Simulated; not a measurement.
# Cd3Tm3Eu3, r2SCAN: a self-consistent calculation at fixed positions

Program: an electronic-structure code (development build), plane waves with its own PAW datasets. The cell is a known structure type with other elements put in, at an estimated volume. It was generated, and needn't be a real material.

## Input

Lengths are in Å, energies in eV and positions fractional. Keys for the starting density, mixing and convergence are left out.

```yaml
crystal:
  lattice:
    - [4.10808, 7.115402, 0.0]
    - [-4.10808, 7.115402, 0.0]
    - [0.0, 0.0, 4.346351]
  atoms:
    - { symbol: Cd, position: [0.75076, 0.24924, 0.5] }
    - { symbol: Cd, position: [0.24924, 0.0, 0.5] }
    - { symbol: Cd, position: [0.0, 0.75076, 0.5] }
    - { symbol: Tm, position: [0.0, 0.0, 0.0] }
    - { symbol: Eu, position: [0.40929, 0.59071, 0.0] }
    - { symbol: Eu, position: [0.59071, 0.0, 0.0] }
    - { symbol: Eu, position: [0.0, 0.40929, 0.0] }
    - { symbol: Tm, position: [0.6667, 0.6666, 0.5] }
    - { symbol: Tm, position: [0.3333, 0.3334, 0.5] }
kpoints:
  mp_grid: { grid: [3, 3, 4], shift: [0.0, 0.0, 0.0] }
magnetization:
  spin_polarized: false
scf:
  occupations: { method: fermi_dirac, width: 0.1496 }
hamiltonian:
  pseudopotentials: { kind: paw }
  xc: r2scan
basis:
  ecutwfc: 500
```

## Result

- Free energy: -89889.8658 eV per cell, -9987.7629 eV per atom (its zero depends on the PAW datasets)
- Energy extrapolated to zero smearing: -89888.5011 eV per cell
- Valence electrons: 180
- k-points at the start of the run: 19 (the crystal's symmetry wasn't imposed)
- Spin: not polarised

Electrons near each atom are the smooth valence density's integral over a sphere (radii in Å: Cd 1.40, Tm 1.40, Eu 1.40). The spheres may overlap, only waves up to 11 Å⁻¹ are summed, and the values aren't ionic charges.

| Atom | Electrons |
|---|---|
| Cd 1 | 18.85 |
| Cd 2 | 18.86 |
| Cd 3 | 18.85 |
| Tm 4 | 20.94 |
| Eu 5 | 14.76 |
| Eu 6 | 14.75 |
| Eu 7 | 14.75 |
| Tm 8 | 20.95 |
| Tm 9 | 20.95 |

Long-wave Fourier components of the smooth valence density, as its integral over the cell times exp(-iG·r), in electrons:

| h k l | d, Å | Re | Im |
|---|---|---|---|
| 0 1 0 | 7.115 | 8.38 | 0.00 |
| 1 0 0 | 7.115 | 8.40 | 0.00 |
| 1 1 0 | 7.115 | 8.40 | 0.00 |
| 0 0 1 | 4.346 | -30.3 | 0.00 |
| 1 -1 0 | 4.108 | 23.7 | -7.94 |
| 1 2 0 | 4.108 | 23.7 | -7.94 |
| 2 1 0 | 4.108 | 23.7 | 7.94 |
| 0 1 1 | 3.709 | 11.8 | 0.00 |
| 0 1 -1 | 3.709 | 11.8 | 0.00 |
| 1 0 1 | 3.709 | 11.8 | 0.00 |
| 1 0 -1 | 3.709 | 11.8 | 0.00 |
| 1 1 1 | 3.709 | 11.8 | 0.00 |
| 1 1 -1 | 3.709 | 11.8 | 0.00 |
| 0 2 0 | 3.558 | 5.24 | 0.00 |

This state isn't known to be the ground state.
